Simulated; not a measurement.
# Cu5Ho, PBE +U: a self-consistent calculation at fixed positions

Program: an electronic-structure code (development build), plane waves with its own PAW datasets. The cell is a known structure type with other elements put in, then strained and with its atoms displaced. It was generated, and needn't be a real material.

## Input

Lengths are in Å, energies in eV and positions fractional. Keys for the starting density, mixing and convergence are left out.

```yaml
crystal:
  lattice:
    - [0.022787, 3.55466, 3.40438]
    - [3.402681, 0.006341, 3.420826]
    - [3.435209, 3.603635, -0.026187]
  atoms:
    - { symbol: Cu, position: [0.62136, 0.620498, 0.633287], spin: 1.0 }
    - { symbol: Cu, position: [0.122403, 0.621852, 0.636431], spin: 1.0 }
    - { symbol: Cu, position: [0.625395, 0.631888, 0.128987], spin: 1.0 }
    - { symbol: Cu, position: [0.615783, 0.122288, 0.6317], spin: 1.0 }
    - { symbol: Ho, position: [0.995485, 0.99634, 0.007422], spin: 4.0 }
    - { symbol: Cu, position: [0.248159, 0.253006, 0.245036], spin: 1.0 }
kpoints:
  mp_grid: { grid: [5, 5, 5], shift: [0.0, 0.5, 0.0] }
magnetization:
  spin_polarized: true
scf:
  occupations: { method: gaussian, width: 0.0126 }
hamiltonian:
  pseudopotentials: { kind: paw }
  xc: pbe
  hubbard:
    projectors: all-electron-ortho-atomic
    sites:
      - { species: Cu, l: d, u_eff: 5.8 }
      - { species: Ho, l: f, u_eff: 2.66 }
basis:
  ecutwfc: 420
```

## Result

- Free energy: -44442.6148 eV per cell, -7407.1025 eV per atom (its zero depends on the PAW datasets)
- Energy extrapolated to zero smearing: -44442.6147 eV per cell
- Valence electrons: 116
- k-points at the start of the run: 63
- Spin: collinear
- Total spin moment of the cell: about 4.0 μB

Electrons near each atom are the smooth valence density's integral over a sphere (radii in Å: Cu 1.40, Ho 1.40). The spheres may overlap, only waves up to 11 Å⁻¹ are summed, and the values aren't ionic charges. The spin moments are the program's own, from other spheres that don't overlap.

| Atom | Electrons | Spin moment, μB |
|---|---|---|
| Cu 1 | 18.89 | 0.01 |
| Cu 2 | 18.91 | 0.01 |
| Cu 3 | 18.89 | 0.01 |
| Cu 4 | 18.90 | 0.00 |
| Ho 5 | 18.82 | 3.94 |
| Cu 6 | 18.39 | 0.00 |

Long-wave Fourier components of the smooth valence density, as the integral over the cell of the density times exp(-iG·r), in electrons:

| h k l | d, Å | Re | Im |
|---|---|---|---|
| 0 0 1 | 4.044 | -4.95 | 7.57 |
| 1 1 1 | 4.005 | -8.31 | -5.77 |
| 0 1 0 | 3.995 | -7.28 | 7.21 |
| 1 0 0 | 3.971 | -7.65 | 6.42 |
| 1 0 1 | 3.575 | 0.37 | -0.97 |
| 1 1 0 | 3.425 | -2.55 | 0.85 |
| 0 1 1 | 3.407 | -0.64 | -0.54 |
| 0 1 -1 | 2.489 | 24.7 | 1.87 |
| 1 1 2 | 2.486 | 24.7 | 0.67 |
| 2 1 1 | 2.459 | 24.5 | 1.04 |
| 1 -1 0 | 2.447 | 24.5 | 0.43 |
| 1 0 -1 | 2.419 | 24.2 | 1.43 |
| 1 2 1 | 2.412 | 24.2 | -2.32 |
| 1 0 2 | 2.155 | 26.5 | 28.1 |

This state isn't known to be the ground state. An open f shell has many self-consistent states, and a run often ends in a higher one.
